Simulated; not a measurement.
# MoSm2, PBE: a self-consistent calculation at fixed positions

Program: an electronic-structure code (development build), plane waves with its own PAW datasets. The cell is a known structure type with other elements put in, at an estimated volume. It was generated, and needn't be a real material.

## Input

Lengths are in Å, energies in eV and positions fractional. Keys for the starting density, mixing and convergence are left out.

```yaml
crystal:
  lattice:
    - [0.0, 3.701624, 0.0]
    - [3.701624, 0.0, 0.0]
    - [1.850812, 1.850812, -4.546635]
  atoms:
    - { symbol: Mo, position: [0.0, 0.0, 0.0] }
    - { symbol: Sm, position: [0.333, 0.333, 0.334] }
    - { symbol: Sm, position: [0.667, 0.667, 0.666] }
kpoints:
  mp_grid: { grid: [5, 5, 4], shift: [0.0, 0.0, 0.0] }
magnetization:
  spin_polarized: false
scf:
  occupations: { method: tetrahedron }
  lower_state_search: "off"
hamiltonian:
  pseudopotentials: { kind: paw }
  xc: pbe
basis:
  ecutwfc: 420
```

## Result

- Free energy: -21435.1974 eV per cell, -7145.0658 eV per atom (its zero depends on the PAW datasets)
- Valence electrons: 46
- k-points at the start of the run: 33
- Spin: not polarised

Electrons near each atom are the smooth valence density's integral over a sphere (radii in Å: Mo 1.40, Sm 1.40). The spheres may overlap, only waves up to 11 Å⁻¹ are summed, and the values aren't ionic charges.

| Atom | Electrons |
|---|---|
| Mo 1 | 12.65 |
| Sm 2 | 14.11 |
| Sm 3 | 14.11 |

Long-wave Fourier components of the smooth valence density, as its integral over the cell times exp(-iG·r), in electrons:

| h k l | d, Å | Re | Im |
|---|---|---|---|
| 0 0 1 | 4.547 | -1.30 | 0.00 |
| 0 1 0 | 3.428 | -0.97 | 0.00 |
| 0 1 1 | 3.428 | -0.98 | 0.00 |
| 1 0 0 | 3.428 | -0.97 | 0.00 |
| 1 0 1 | 3.428 | -0.98 | 0.00 |
| 1 1 1 | 2.617 | 21.5 | 0.00 |
| 1 -1 0 | 2.617 | 21.5 | 0.00 |
| 0 1 2 | 2.345 | 18.5 | 0.00 |
| 0 1 -1 | 2.345 | 18.5 | 0.00 |
| 1 0 2 | 2.345 | 18.5 | 0.00 |
| 1 0 -1 | 2.345 | 18.5 | 0.00 |
| 0 0 2 | 2.273 | -0.71 | 0.00 |
| 1 1 0 | 2.268 | -0.86 | 0.00 |
| 1 1 2 | 2.268 | -0.87 | 0.00 |

This state isn't known to be the ground state.
